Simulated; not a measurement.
# SrTl, r2SCAN: a self-consistent calculation at fixed positions

Program: an electronic-structure code (development build), plane waves with its own PAW datasets. The cell is a known structure type with other elements put in, at an estimated volume. It was generated, and needn't be a real material.

## Input

Lengths are in Å, energies in eV and positions fractional. Keys for the starting density, mixing and convergence are left out.

```yaml
crystal:
  lattice:
    - [0.0, 3.181203, 3.181203]
    - [3.181203, 0.0, 3.181203]
    - [3.181203, 3.181203, 0.0]
  atoms:
    - { symbol: Sr, position: [0.0, 0.0, 0.0] }
    - { symbol: Tl, position: [0.5, 0.5, 0.5] }
kpoints:
  mp_grid: { grid: [5, 5, 5], shift: [0.0, 0.0, 0.0] }
magnetization:
  spin_polarized: false
scf:
  occupations: { method: fermi_dirac }
  lower_state_search: "off"
hamiltonian:
  pseudopotentials: { kind: paw }
  xc: r2scan
basis:
  ecutwfc: 500
```

## Result

- Free energy: -15013.8472 eV per cell, -7506.9236 eV per atom (its zero depends on the PAW datasets)
- Energy extrapolated to zero smearing: -15013.8142 eV per cell
- Valence electrons: 23
- k-points at the start of the run: 10
- Spin: not polarised

Electrons near each atom are the smooth valence density's integral over a sphere (radii in Å: Sr 1.40, Tl 1.40). The spheres may overlap, only waves up to 11 Å⁻¹ are summed, and the values aren't ionic charges.

| Atom | Electrons |
|---|---|
| Sr 1 | 8.09 |
| Tl 2 | 11.41 |

Long-wave Fourier components of the smooth valence density, as its integral over the cell times exp(-iG·r), in electrons:

| h k l | d, Å | Re | Im |
|---|---|---|---|
| 0 0 1 | 3.673 | -2.69 | 0.00 |
| 0 1 0 | 3.673 | -2.69 | 0.00 |
| 1 0 0 | 3.673 | -2.69 | 0.00 |
| 1 1 1 | 3.673 | -2.69 | 0.00 |
| 0 1 1 | 3.181 | 12.2 | 0.00 |
| 1 0 1 | 3.181 | 12.2 | 0.00 |
| 1 1 0 | 3.181 | 12.2 | 0.00 |
| 0 1 -1 | 2.249 | 7.72 | 0.00 |
| 1 0 -1 | 2.249 | 7.72 | 0.00 |
| 1 1 2 | 2.249 | 7.72 | 0.00 |
| 1 2 1 | 2.249 | 7.72 | 0.00 |
| 1 -1 0 | 2.249 | 7.72 | 0.00 |
| 2 1 1 | 2.249 | 7.72 | 0.00 |
| 0 1 2 | 1.918 | -1.36 | 0.00 |

This state isn't known to be the ground state.
